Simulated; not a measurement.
# SnI3, PBE: a self-consistent calculation at fixed positions

Program: an electronic-structure code (development build), plane waves with its own PAW datasets. The cell is a crystal's, with a point defect. It was generated, and needn't be a real material.

## Input

Lengths are in Å, energies in eV and positions fractional. Keys for the starting density, mixing and convergence are left out.

```yaml
crystal:
  lattice:
    - [6.103609, 0.001567, -0.000674]
    - [0.001567, 6.097614, -0.0007]
    - [-0.000674, -0.0007, 6.106922]
  atoms:
    - { symbol: Sn, position: [0.500558, 0.516387, 0.49978] }
    - { symbol: I, position: [0.004092, 0.506974, 0.497463] }
    - { symbol: I, position: [0.496848, 0.988038, 0.494801] }
    - { symbol: I, position: [0.496492, 0.504295, 0.010372] }
kpoints:
  mp_grid: { grid: [3, 3, 3], shift: [0.5, 0.5, 0.5] }
magnetization:
  spin_polarized: false
scf:
  occupations: { method: fermi_dirac }
  lower_state_search: "off"
hamiltonian:
  pseudopotentials: { kind: paw }
  xc: pbe
basis:
  ecutwfc: 420
```

## Result

- Free energy: -28563.9386 eV per cell, -7140.9847 eV per atom (its zero depends on the PAW datasets)
- Energy extrapolated to zero smearing: -28563.8842 eV per cell
- Valence electrons: 65
- k-points at the start of the run: 14
- Spin: not polarised

Electrons near each atom are the smooth valence density's integral over a sphere (radii in Å: Sn 1.40, I 1.40). The spheres may overlap, only waves up to 11 Å⁻¹ are summed, and the values aren't ionic charges.

| Atom | Electrons |
|---|---|
| Sn 1 | 11.98 |
| I 2 | 15.05 |
| I 3 | 15.06 |
| I 4 | 15.05 |

Long-wave Fourier components of the smooth valence density, as its integral over the cell times exp(-iG·r), in electrons:

| h k l | d, Å | Re | Im |
|---|---|---|---|
| 0 0 1 | 6.107 | -26.4 | -1.70 |
| 1 0 0 | 6.104 | -26.4 | -0.95 |
| 0 1 0 | 6.098 | -26.3 | 3.37 |
| 1 0 -1 | 4.318 | -2.68 | -0.81 |
| 1 0 1 | 4.317 | -2.74 | 1.35 |
| 0 1 -1 | 4.315 | -2.80 | -2.90 |
| 1 1 0 | 4.315 | -2.71 | -1.50 |
| 0 1 1 | 4.314 | -2.67 | -1.61 |
| 1 -1 0 | 4.313 | -2.79 | 2.15 |
| 1 1 -1 | 3.525 | 25.2 | 1.43 |
| 1 1 1 | 3.523 | 25.1 | 1.00 |
| 1 -1 1 | 3.523 | 25.2 | -1.01 |
| 1 -1 -1 | 3.523 | 25.1 | -0.58 |
| 0 0 2 | 3.054 | 38.9 | -0.34 |

This state isn't known to be the ground state.
